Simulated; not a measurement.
# Sr2H2I2, r2SCAN: a self-consistent calculation at fixed positions

Program: an electronic-structure code (development build), plane waves with its own PAW datasets. The cell is a known structure type with other elements put in, at an estimated volume, with no exact symmetry. It was generated, and needn't be a real material.

## Input

Lengths are in Å, energies in eV and positions fractional. Keys for the starting density, mixing and convergence are left out.

```yaml
crystal:
  lattice:
    - [4.34942238, -0.04186469, -0.01072267]
    - [-0.04186469, 4.38091837, -0.01792065]
    - [-0.02072844, -0.03464479, 8.48150571]
  atoms:
    - { symbol: Sr, position: [0.99749, 0.51974, 0.189768] }
    - { symbol: Sr, position: [0.473326, 0.016227, 0.79421] }
    - { symbol: H, position: [0.056808, 0.028021, 0.966491] }
    - { symbol: H, position: [0.499286, 0.485342, 0.996325] }
    - { symbol: I, position: [0.981959, 0.439471, 0.696787] }
    - { symbol: I, position: [0.504101, 0.952291, 0.282435] }
kpoints:
  mp_grid: { grid: [4, 4, 2], shift: [0.0, 0.5, 0.5] }
magnetization:
  spin_polarized: false
scf:
  occupations: { method: fermi_dirac, width: 0.0432 }
  lower_state_search: "off"
hamiltonian:
  pseudopotentials: { kind: paw }
  xc: r2scan
basis:
  ecutwfc: 500
```

## Result

- Free energy: -22204.5578 eV per cell, -3700.7596 eV per atom (its zero depends on the PAW datasets)
- Energy extrapolated to zero smearing: -22204.5578 eV per cell
- Valence electrons: 56
- k-points at the start of the run: 16
- Spin: not polarised

Electrons near each atom are the smooth valence density's integral over a sphere (radii in Å: Sr 1.40, H 0.66, I 1.40). The spheres may overlap, only waves up to 11 Å⁻¹ are summed, and the values aren't ionic charges.

| Atom | Electrons |
|---|---|
| Sr 1 | 8.01 |
| Sr 2 | 8.04 |
| H 3 | 0.63 |
| H 4 | 0.62 |
| I 5 | 15.23 |
| I 6 | 15.23 |

Long-wave Fourier components of the smooth valence density, as its integral over the cell times exp(-iG·r), in electrons:

| h k l | d, Å | Re | Im |
|---|---|---|---|
| 0 0 1 | 8.481 | -0.63 | 0.01 |
| 0 1 0 | 4.380 | 0.37 | -1.12 |
| 1 0 0 | 4.349 | -0.06 | 0.48 |
| 0 0 2 | 4.241 | -29.9 | -3.44 |
| 0 1 -1 | 3.905 | -8.45 | 11.6 |
| 0 1 1 | 3.879 | 10.0 | -10.3 |
| 1 0 -1 | 3.878 | -1.13 | -13.7 |
| 1 0 1 | 3.862 | -0.90 | 11.4 |
| 1 -1 0 | 3.116 | -27.7 | 3.93 |
| 0 1 -2 | 3.059 | 0.70 | -15.9 |
| 1 1 0 | 3.057 | -26.8 | -7.81 |
| 1 0 -2 | 3.044 | 0.65 | 15.0 |
| 0 1 2 | 3.034 | -5.09 | 15.7 |
| 1 0 2 | 3.029 | 3.04 | -16.6 |

This state isn't known to be the ground state.
